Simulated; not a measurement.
# LiPt7, PBE: a self-consistent calculation at fixed positions

Program: an electronic-structure code (development build), plane waves with its own PAW datasets. The cell is strained, with displaced atoms. It was generated, and needn't be a real material.

## Input

Lengths are in Å, energies in eV and positions fractional. Keys for the starting density, mixing and convergence are left out.

```yaml
crystal:
  lattice:
    - [0.01061, 3.916935, 3.819449]
    - [3.849464, -0.042865, 3.872924]
    - [3.772636, 3.893582, 0.033963]
  atoms:
    - { symbol: Li, position: [0.453922, 0.451873, 0.545521] }
    - { symbol: Pt, position: [0.017301, 0.025784, 0.988832] }
    - { symbol: Pt, position: [0.537379, 0.997804, 0.984034] }
    - { symbol: Pt, position: [0.511672, 0.007182, 0.531256] }
    - { symbol: Pt, position: [0.015759, 0.502298, 0.477472] }
    - { symbol: Pt, position: [0.999095, 0.520283, 0.987055] }
    - { symbol: Pt, position: [0.52318, 0.554297, 0.951959] }
    - { symbol: Pt, position: [0.991869, 0.97819, 0.522872] }
kpoints:
  mp_grid: { grid: [4, 4, 4], shift: [0.5, 0.5, 0.5] }
magnetization:
  spin_polarized: false
scf:
  occupations: { method: fermi_dirac, width: 0.0519 }
  lower_state_search: "off"
hamiltonian:
  pseudopotentials: { kind: paw }
  xc: pbe
basis:
  ecutwfc: 420
```

## Result

- Free energy: -87865.0492 eV per cell, -10983.1311 eV per atom (its zero depends on the PAW datasets)
- Energy extrapolated to zero smearing: -87865.0089 eV per cell
- Valence electrons: 129
- k-points at the start of the run: 32
- Spin: not polarised

Electrons near each atom are the smooth valence density's integral over a sphere (radii in Å: Li 1.40, Pt 1.40). The spheres may overlap, only waves up to 11 Å⁻¹ are summed, and the values aren't ionic charges.

| Atom | Electrons |
|---|---|
| Li 1 | 3.59 |
| Pt 2 | 17.24 |
| Pt 3 | 17.32 |
| Pt 4 | 17.39 |
| Pt 5 | 17.18 |
| Pt 6 | 17.23 |
| Pt 7 | 17.30 |
| Pt 8 | 17.30 |

Long-wave Fourier components of the smooth valence density, as its integral over the cell times exp(-iG·r), in electrons:

| h k l | d, Å | Re | Im |
|---|---|---|---|
| 0 1 0 | 4.516 | 12.5 | 5.24 |
| 1 1 1 | 4.450 | 10.8 | -8.44 |
| 1 0 0 | 4.432 | 12.2 | 3.54 |
| 0 0 1 | 4.396 | 11.5 | 11.1 |
| 1 0 1 | 3.926 | -11.2 | -2.50 |
| 1 1 0 | 3.828 | -12.9 | 1.57 |
| 0 1 1 | 3.805 | -10.6 | 6.27 |
| 1 -1 0 | 2.756 | -7.97 | 3.86 |
| 0 1 -1 | 2.748 | -6.18 | 0.09 |
| 2 1 1 | 2.735 | -8.21 | 0.24 |
| 1 2 1 | 2.730 | -8.28 | -3.48 |
| 1 1 2 | 2.709 | -6.82 | 1.86 |
| 1 0 -1 | 2.668 | -6.46 | 7.50 |
| 1 -1 1 | 2.375 | 5.98 | 5.39 |

This state isn't known to be the ground state.
